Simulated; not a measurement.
# Ge2PrFe2, a composed functional: a self-consistent calculation at fixed positions

Program: an electronic-structure code (development build), plane waves with its own PAW datasets. The cell is a known structure type with other elements put in, at an estimated volume. It was generated, and needn't be a real material.

## Input

Lengths are in Å, energies in eV and positions fractional. Keys for the starting density, mixing and convergence are left out.

```yaml
crystal:
  lattice:
    - [0.0, 4.017941, 0.0]
    - [4.017941, 0.0, 0.0]
    - [2.00897, 2.00897, -5.325629]
  atoms:
    - { symbol: Ge, position: [0.375, 0.375, 0.25] }
    - { symbol: Ge, position: [0.625, 0.625, 0.75] }
    - { symbol: Pr, position: [0.0, 0.0, 0.0] }
    - { symbol: Fe, position: [0.75, 0.25, 0.5] }
    - { symbol: Fe, position: [0.25, 0.75, 0.5] }
kpoints:
  mp_grid: { grid: [5, 5, 4], shift: [0.5, 0.5, 0.0] }
magnetization:
  spin_polarized: false
scf:
  occupations: { method: cold, width: 0.0197 }
  lower_state_search: "off"
hamiltonian:
  pseudopotentials: { kind: paw }
  xc: { exchange: { rpw86: 0.16, rpbe: 0.84 }, correlation: lda }
basis:
  ecutwfc: 420
```

## Result

- Free energy: -24733.6891 eV per cell, -4946.7378 eV per atom (its zero depends on the PAW datasets)
- Energy extrapolated to zero smearing: -24733.6885 eV per cell
- Valence electrons: 73
- k-points at the start of the run: 33
- Spin: not polarised

Electrons near each atom are the smooth valence density's integral over a sphere (radii in Å: Ge 1.40, Pr 1.40, Fe 1.40). The spheres may overlap, only waves up to 11 Å⁻¹ are summed, and the values aren't ionic charges.

| Atom | Electrons |
|---|---|
| Ge 1 | 13.38 |
| Ge 2 | 13.38 |
| Pr 3 | 10.50 |
| Fe 4 | 15.84 |
| Fe 5 | 15.84 |

Long-wave Fourier components of the smooth valence density, as its integral over the cell times exp(-iG·r), in electrons:

| h k l | d, Å | Re | Im |
|---|---|---|---|
| 0 0 1 | 5.326 | -19.0 | 0.00 |
| 0 1 0 | 3.759 | -8.01 | 0.00 |
| 1 0 0 | 3.759 | -8.01 | 0.00 |
| 0 1 1 | 3.759 | -8.01 | 0.00 |
| 1 0 1 | 3.759 | -8.01 | 0.00 |
| 1 -1 0 | 2.841 | 1.68 | 0.00 |
| 1 1 1 | 2.841 | 1.68 | 0.00 |
| 0 0 2 | 2.663 | 7.67 | 0.00 |
| 0 1 2 | 2.660 | 17.4 | 0.00 |
| 0 1 -1 | 2.660 | 17.4 | 0.00 |
| 1 0 2 | 2.660 | 17.4 | 0.00 |
| 1 0 -1 | 2.660 | 17.4 | 0.00 |
| 1 1 0 | 2.507 | 24.6 | 0.00 |
| 1 -1 1 | 2.507 | 24.6 | 0.00 |

This state isn't known to be the ground state.
